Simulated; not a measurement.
# Ce2Se6Yb2, PBEsol: a self-consistent calculation at fixed positions

Program: an electronic-structure code (development build), plane waves with its own PAW datasets. The cell is a known structure type with other elements put in, at an estimated volume. It was generated, and needn't be a real material.

## Input

Lengths are in Å, energies in eV and positions fractional. Keys for the starting density, mixing and convergence are left out.

```yaml
crystal:
  lattice:
    - [4.085214, 0.0, 0.0]
    - [2.042607, -6.640304, 0.0]
    - [0.0, 0.0, -10.040071]
  atoms:
    - { symbol: Ce, position: [0.74829, 0.50342, 0.75] }
    - { symbol: Ce, position: [0.25171, 0.49658, 0.25] }
    - { symbol: Se, position: [0.35599, 0.28802, 0.93736] }
    - { symbol: Se, position: [0.64401, 0.71198, 0.43736] }
    - { symbol: Se, position: [0.64401, 0.71198, 0.06264] }
    - { symbol: Se, position: [0.35599, 0.28802, 0.56264] }
    - { symbol: Yb, position: [0.0, 0.0, 0.0] }
    - { symbol: Yb, position: [0.0, 0.0, 0.5] }
    - { symbol: Se, position: [0.08671, 0.82658, 0.75] }
    - { symbol: Se, position: [0.91329, 0.17342, 0.25] }
kpoints:
  mp_grid: { grid: [5, 3, 2], shift: [0.5, 0.5, 0.0] }
magnetization:
  spin_polarized: false
scf:
  occupations: { method: fermi_dirac }
  lower_state_search: "off"
hamiltonian:
  pseudopotentials: { kind: paw }
  xc: pbesol
basis:
  ecutwfc: 420
```

## Result

- Free energy: -72885.2450 eV per cell, -7288.5245 eV per atom (its zero depends on the PAW datasets)
- Energy extrapolated to zero smearing: -72884.9130 eV per cell
- Valence electrons: 168
- k-points at the start of the run: 16
- Spin: not polarised

Electrons near each atom are the smooth valence density's integral over a sphere (radii in Å: Ce 1.40, Se 1.40, Yb 1.40). The spheres may overlap, only waves up to 11 Å⁻¹ are summed, and the values aren't ionic charges.

| Atom | Electrons |
|---|---|
| Ce 1 | 9.19 |
| Ce 2 | 9.19 |
| Se 3 | 15.02 |
| Se 4 | 15.02 |
| Se 5 | 15.02 |
| Se 6 | 15.02 |
| Yb 7 | 22.02 |
| Yb 8 | 22.02 |
| Se 9 | 15.11 |
| Se 10 | 15.11 |

Long-wave Fourier components of the smooth valence density, as its integral over the cell times exp(-iG·r), in electrons:

| h k l | d, Å | Re | Im |
|---|---|---|---|
| 0 1 0 | 6.640 | 24.2 | 0.00 |
| 0 1 1 | 5.538 | -4.42 | 0.00 |
| 0 1 -1 | 5.538 | 4.42 | 0.00 |
| 0 0 2 | 5.020 | 35.9 | 0.00 |
| 0 1 2 | 4.005 | 30.6 | 0.00 |
| 0 1 -2 | 4.005 | 30.6 | 0.00 |
| 1 0 0 | 3.905 | 27.5 | 0.00 |
| 1 1 0 | 3.905 | 27.5 | 0.00 |
| 1 0 1 | 3.639 | 15.6 | 0.00 |
| 1 0 -1 | 3.639 | -15.6 | 0.00 |
| 1 1 1 | 3.639 | -15.6 | 0.00 |
| 1 1 -1 | 3.639 | 15.6 | 0.00 |
| 0 2 0 | 3.320 | -9.27 | 0.00 |
| 0 2 1 | 3.152 | -26.0 | 0.00 |

This state isn't known to be the ground state.
